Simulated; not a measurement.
# PtAs2Cl6, a composed functional: a self-consistent calculation at fixed positions

Program: an electronic-structure code (development build), plane waves with its own PAW datasets. The cell is a known structure type with other elements put in, at an estimated volume, with no exact symmetry. It was generated, and needn't be a real material.

## Input

Lengths are in Å, energies in eV and positions fractional. Keys for the starting density, mixing and convergence are left out.

```yaml
crystal:
  lattice:
    - [0.00088498, 4.47195557, 4.4689332]
    - [4.45377988, 0.01304458, 4.45677459]
    - [4.46931545, 4.47533154, -0.00249099]
  atoms:
    - { symbol: Pt, position: [0.981042, 0.019253, 0.003266] }
    - { symbol: As, position: [0.242274, 0.232156, 0.221698] }
    - { symbol: As, position: [0.757282, 0.730192, 0.759027] }
    - { symbol: Cl, position: [0.794015, 0.241791, 0.22804] }
    - { symbol: Cl, position: [0.249198, 0.777187, 0.212492] }
    - { symbol: Cl, position: [0.225271, 0.777954, 0.771289] }
    - { symbol: Cl, position: [0.771802, 0.256737, 0.776915] }
    - { symbol: Cl, position: [0.24796, 0.239614, 0.749427] }
    - { symbol: Cl, position: [0.7361, 0.782904, 0.235382] }
kpoints:
  mp_grid: { grid: [4, 4, 4], shift: [0.0, 0.5, 0.0] }
magnetization:
  spin_polarized: false
scf:
  occupations: { method: fermi_dirac }
  lower_state_search: "off"
hamiltonian:
  pseudopotentials: { kind: paw }
  xc:
    exchange: { pbe: { weight: 1.0, kappa: 1.07, mu: 0.2264 } }
    correlation: pbe
basis:
  ecutwfc: 420
```

## Result

- Free energy: -28756.6636 eV per cell, -3195.1848 eV per atom (its zero depends on the PAW datasets)
- Energy extrapolated to zero smearing: -28756.5731 eV per cell
- Valence electrons: 90
- k-points at the start of the run: 32
- Spin: not polarised

Electrons near each atom are the smooth valence density's integral over a sphere (radii in Å: Pt 1.40, As 1.40, Cl 1.28). The spheres may overlap, only waves up to 11 Å⁻¹ are summed, and the values aren't ionic charges.

| Atom | Electrons |
|---|---|
| Pt 1 | 18.73 |
| As 2 | 13.46 |
| As 3 | 13.45 |
| Cl 4 | 6.63 |
| Cl 5 | 6.42 |
| Cl 6 | 6.45 |
| Cl 7 | 6.76 |
| Cl 8 | 6.35 |
| Cl 9 | 6.38 |

Long-wave Fourier components of the smooth valence density, as its integral over the cell times exp(-iG·r), in electrons:

| h k l | d, Å | Re | Im |
|---|---|---|---|
| 0 0 1 | 5.163 | 21.9 | 0.01 |
| 1 1 1 | 5.159 | 14.1 | -1.40 |
| 1 0 0 | 5.158 | 18.6 | 1.49 |
| 0 1 0 | 5.139 | 17.9 | -2.01 |
| 1 0 1 | 4.467 | 0.25 | 0.62 |
| 1 1 0 | 4.464 | -0.33 | -5.63 |
| 0 1 1 | 4.461 | 0.26 | -6.60 |
| 1 1 2 | 3.162 | 23.5 | 6.35 |
| 2 1 1 | 3.161 | 23.6 | 4.31 |
| 1 0 -1 | 3.161 | 24.3 | 0.07 |
| 0 1 -1 | 3.154 | 24.3 | 1.41 |
| 1 -1 0 | 3.151 | 23.9 | 0.85 |
| 1 2 1 | 3.150 | 22.9 | 4.23 |
| 2 1 2 | 2.697 | 12.2 | 2.60 |

This state isn't known to be the ground state.
